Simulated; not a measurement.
# Te4Cd4, r2SCAN: a self-consistent calculation at fixed positions

Program: an electronic-structure code (development build), plane waves with its own PAW datasets. The cell is a known structure type with other elements put in, at an estimated volume, with no exact symmetry. It was generated, and needn't be a real material.

## Input

Lengths are in Å, energies in eV and positions fractional. Keys for the starting density, mixing and convergence are left out.

```yaml
crystal:
  lattice:
    - [-3.17018789, 3.28708856, 6.52680735]
    - [2.92540701, -3.32839583, 6.42507004]
    - [3.09084832, 3.35079256, -0.07152229]
  atoms:
    - { symbol: Te, position: [0.165346, 0.107475, 0.542431] }
    - { symbol: Te, position: [0.139347, 0.602844, 0.968949] }
    - { symbol: Te, position: [0.627087, 0.080405, 0.991766] }
    - { symbol: Te, position: [0.655454, 0.582096, 0.49773] }
    - { symbol: Cd, position: [0.030972, 0.988763, 0.976417] }
    - { symbol: Cd, position: [0.995743, 0.500942, 0.472448] }
    - { symbol: Cd, position: [0.515177, 0.004932, 0.451416] }
    - { symbol: Cd, position: [0.516578, 0.493839, 0.088828] }
kpoints:
  mp_grid: { grid: [3, 3, 4], shift: [0.5, 0.5, 0.0] }
magnetization:
  spin_polarized: false
scf:
  occupations: { method: methfessel_paxton, width: 0.1364 }
  lower_state_search: "off"
hamiltonian:
  pseudopotentials: { kind: paw }
  xc: r2scan
basis:
  ecutwfc: 500
```

## Result

- Free energy: -61054.3533 eV per cell, -7631.7942 eV per atom (its zero depends on the PAW datasets)
- Energy extrapolated to zero smearing: -61054.3533 eV per cell
- Valence electrons: 144
- k-points at the start of the run: 19
- Spin: not polarised

Electrons near each atom are the smooth valence density's integral over a sphere (radii in Å: Te 1.40, Cd 1.40). The spheres may overlap, only waves up to 11 Å⁻¹ are summed, and the values aren't ionic charges.

| Atom | Electrons |
|---|---|
| Te 1 | 14.26 |
| Te 2 | 14.20 |
| Te 3 | 14.28 |
| Te 4 | 14.37 |
| Cd 5 | 18.70 |
| Cd 6 | 18.81 |
| Cd 7 | 18.93 |
| Cd 8 | 18.84 |

Long-wave Fourier components of the smooth valence density, as its integral over the cell times exp(-iG·r), in electrons:

| h k l | d, Å | Re | Im |
|---|---|---|---|
| 1 0 0 | 7.455 | -1.75 | -0.62 |
| 0 1 0 | 7.287 | -0.20 | -0.07 |
| 1 1 0 | 6.472 | -5.34 | -1.85 |
| 0 0 1 | 4.542 | -1.49 | -7.94 |
| 1 -1 0 | 4.482 | -1.94 | -9.63 |
| 0 1 -1 | 4.010 | 4.79 | -6.38 |
| 1 0 1 | 3.966 | 7.36 | 11.3 |
| 2 1 0 | 3.925 | 0.08 | -5.71 |
| 1 2 0 | 3.851 | -6.98 | 6.41 |
| 1 0 -1 | 3.797 | -4.36 | -18.6 |
| 1 1 -1 | 3.776 | 54.3 | 38.8 |
| 2 0 0 | 3.728 | 47.1 | -53.1 |
| 0 1 1 | 3.716 | 5.25 | 12.8 |
| 1 1 1 | 3.662 | 54.1 | 39.3 |

This state isn't known to be the ground state.
